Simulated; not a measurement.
# O4Na2Mn2, PBE: a self-consistent calculation at fixed positions

Program: an electronic-structure code (development build), plane waves with its own PAW datasets. The cell is strained, with displaced atoms. It was generated, and needn't be a real material.

## Input

Lengths are in Å, energies in eV and positions fractional. Keys for the starting density, mixing and convergence are left out.

```yaml
crystal:
  lattice:
    - [2.938517, 0.025783, -0.013201]
    - [0.057158, 6.36814, -0.079027]
    - [-0.022094, -0.059663, 4.877119]
  atoms:
    - { symbol: O, position: [0.243571, 0.17929, 0.752704] }
    - { symbol: O, position: [0.756892, 0.832281, 0.262036] }
    - { symbol: Na, position: [0.253599, 0.142789, 0.257836] }
    - { symbol: Na, position: [0.748777, 0.86681, 0.749738] }
    - { symbol: O, position: [0.25911, 0.587818, 0.750315] }
    - { symbol: O, position: [0.735498, 0.411136, 0.247498] }
    - { symbol: Mn, position: [0.242141, 0.620801, 0.25133] }
    - { symbol: Mn, position: [0.769808, 0.366369, 0.741695] }
kpoints:
  mp_grid: { grid: [6, 3, 4], shift: [0.5, 0.0, 0.0] }
magnetization:
  spin_polarized: false
scf:
  occupations: { method: fermi_dirac }
  lower_state_search: "off"
hamiltonian:
  pseudopotentials: { kind: paw }
  xc: pbe
basis:
  ecutwfc: 420
```

## Result

- Free energy: -13040.2144 eV per cell, -1630.0268 eV per atom (its zero depends on the PAW datasets)
- Energy extrapolated to zero smearing: -13040.0035 eV per cell
- Valence electrons: 72
- k-points at the start of the run: 36
- Spin: not polarised

Electrons near each atom are the smooth valence density's integral over a sphere (radii in Å: O 0.95, Na 1.40, Mn 1.40). The spheres may overlap, only waves up to 11 Å⁻¹ are summed, and the values aren't ionic charges.

| Atom | Electrons |
|---|---|
| O 1 | 5.68 |
| O 2 | 5.61 |
| Na 3 | 8.51 |
| Na 4 | 8.47 |
| O 5 | 5.59 |
| O 6 | 5.62 |
| Mn 7 | 14.79 |
| Mn 8 | 15.01 |

Long-wave Fourier components of the smooth valence density, as the integral over the cell of the density times exp(-iG·r), in electrons:

| h k l | d, Å | Re | Im |
|---|---|---|---|
| 0 1 0 | 6.366 | -12.7 | -1.27 |
| 0 0 1 | 4.876 | -1.40 | -0.01 |
| 0 1 -1 | 3.917 | -9.32 | -0.46 |
| 0 1 1 | 3.826 | 9.22 | 0.86 |
| 0 2 0 | 3.183 | -4.09 | 0.52 |
| 1 0 0 | 2.938 | 1.29 | -0.05 |
| 0 2 -1 | 2.696 | 17.7 | 0.86 |
| 1 1 0 | 2.686 | 0.40 | 0.78 |
| 1 -1 0 | 2.650 | -1.54 | 1.58 |
| 0 2 1 | 2.636 | -17.0 | -1.63 |
| 1 0 -1 | 2.526 | 15.0 | -1.33 |
| 1 0 1 | 2.507 | -15.1 | 0.48 |
| 0 0 2 | 2.438 | -45.0 | 0.38 |
| 1 1 -1 | 2.371 | -3.34 | 0.21 |

This state isn't known to be the ground state. Spin polarisation was switched off, and a magnetic state may lie much lower.
